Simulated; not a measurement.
# Au4Co4Na4, a composed functional: a self-consistent calculation at fixed positions

Program: an electronic-structure code (development build), plane waves with its own PAW datasets. The cell is a known structure type with other elements put in, at an estimated volume. It was generated, and needn't be a real material.

## Input

Lengths are in Å, energies in eV and positions fractional. Keys for the starting density, mixing and convergence are left out.

```yaml
crystal:
  lattice:
    - [6.87764364, 0.0, 0.0]
    - [0.0, 7.44066152, 0.0]
    - [0.0, 0.0, 4.1674326]
  atoms:
    - { symbol: Au, position: [0.2067, 0.3697, 0.25], spin: 0.0 }
    - { symbol: Au, position: [0.7933, 0.6303, 0.75], spin: 0.0 }
    - { symbol: Au, position: [0.7067, 0.1303, 0.25], spin: 0.0 }
    - { symbol: Au, position: [0.2933, 0.8697, 0.75], spin: 0.0 }
    - { symbol: Co, position: [0.342, 0.0597, 0.25], spin: 3.0 }
    - { symbol: Co, position: [0.658, 0.9403, 0.75], spin: 3.0 }
    - { symbol: Co, position: [0.842, 0.4403, 0.25], spin: 3.0 }
    - { symbol: Co, position: [0.158, 0.5597, 0.75], spin: 3.0 }
    - { symbol: Na, position: [0.489, 0.664, 0.25], spin: 0.0 }
    - { symbol: Na, position: [0.511, 0.336, 0.75], spin: 0.0 }
    - { symbol: Na, position: [0.989, 0.836, 0.25], spin: 0.0 }
    - { symbol: Na, position: [0.011, 0.164, 0.75], spin: 0.0 }
kpoints:
  mp_grid: { grid: [3, 3, 4], shift: [0.5, 0.0, 0.5] }
magnetization:
  spin_polarized: true
scf:
  occupations: { method: cold, width: 0.0413 }
hamiltonian:
  pseudopotentials: { kind: paw }
  xc:
    exchange: { pbe: { weight: 1.0, kappa: 0.778, mu: 0.1923 } }
    correlation: { pbe: 1.0 }
basis:
  ecutwfc: 420
```

## Result

- Free energy: -78809.0430 eV per cell, -6567.4202 eV per atom (its zero depends on the PAW datasets)
- Energy extrapolated to zero smearing: -78809.0434 eV per cell
- Valence electrons: 180
- k-points at the start of the run: 18 (the crystal's symmetry wasn't imposed)
- Spin: collinear
- Total spin moment of the cell: about 7.3 μB

Electrons near each atom are the smooth valence density's integral over a sphere (radii in Å: Au 1.40, Co 1.39, Na 1.40). The spheres may overlap, only waves up to 11 Å⁻¹ are summed, and the values aren't ionic charges. The spin moments are the program's own, from other spheres that don't overlap.

| Atom | Electrons | Spin moment, μB |
|---|---|---|
| Au 1 | 17.98 | 0.12 |
| Au 2 | 17.99 | 0.11 |
| Au 3 | 17.98 | 0.12 |
| Au 4 | 17.99 | 0.11 |
| Co 5 | 16.44 | 1.81 |
| Co 6 | 16.45 | 1.79 |
| Co 7 | 16.44 | 1.81 |
| Co 8 | 16.45 | 1.79 |
| Na 9 | 8.46 | -0.02 |
| Na 10 | 8.47 | -0.02 |
| Na 11 | 8.46 | -0.02 |
| Na 12 | 8.47 | -0.02 |

Long-wave Fourier components of the smooth valence density, as its integral over the cell times exp(-iG·r), in electrons:

| h k l | d, Å | Re | Im |
|---|---|---|---|
| 1 1 0 | 5.051 | -26.2 | 0.00 |
| 1 -1 0 | 5.051 | -26.2 | 0.00 |
| 0 0 1 | 4.167 | 0.00 | 0.03 |
| 0 2 0 | 3.720 | 23.0 | 0.00 |
| 0 1 1 | 3.636 | -34.9 | 0.00 |
| 0 1 -1 | 3.636 | 34.9 | 0.00 |
| 2 0 0 | 3.439 | -38.4 | -0.01 |
| 1 2 0 | 3.272 | 16.7 | -0.01 |
| 1 -2 0 | 3.272 | -16.7 | 0.01 |
| 1 1 1 | 3.214 | -6.82 | 0.01 |
| 1 1 -1 | 3.214 | 6.82 | -0.01 |
| 1 -1 1 | 3.214 | -6.82 | 0.01 |
| 1 -1 -1 | 3.214 | 6.82 | -0.01 |
| 2 1 0 | 3.122 | -4.29 | 0.00 |

This state isn't known to be the ground state.
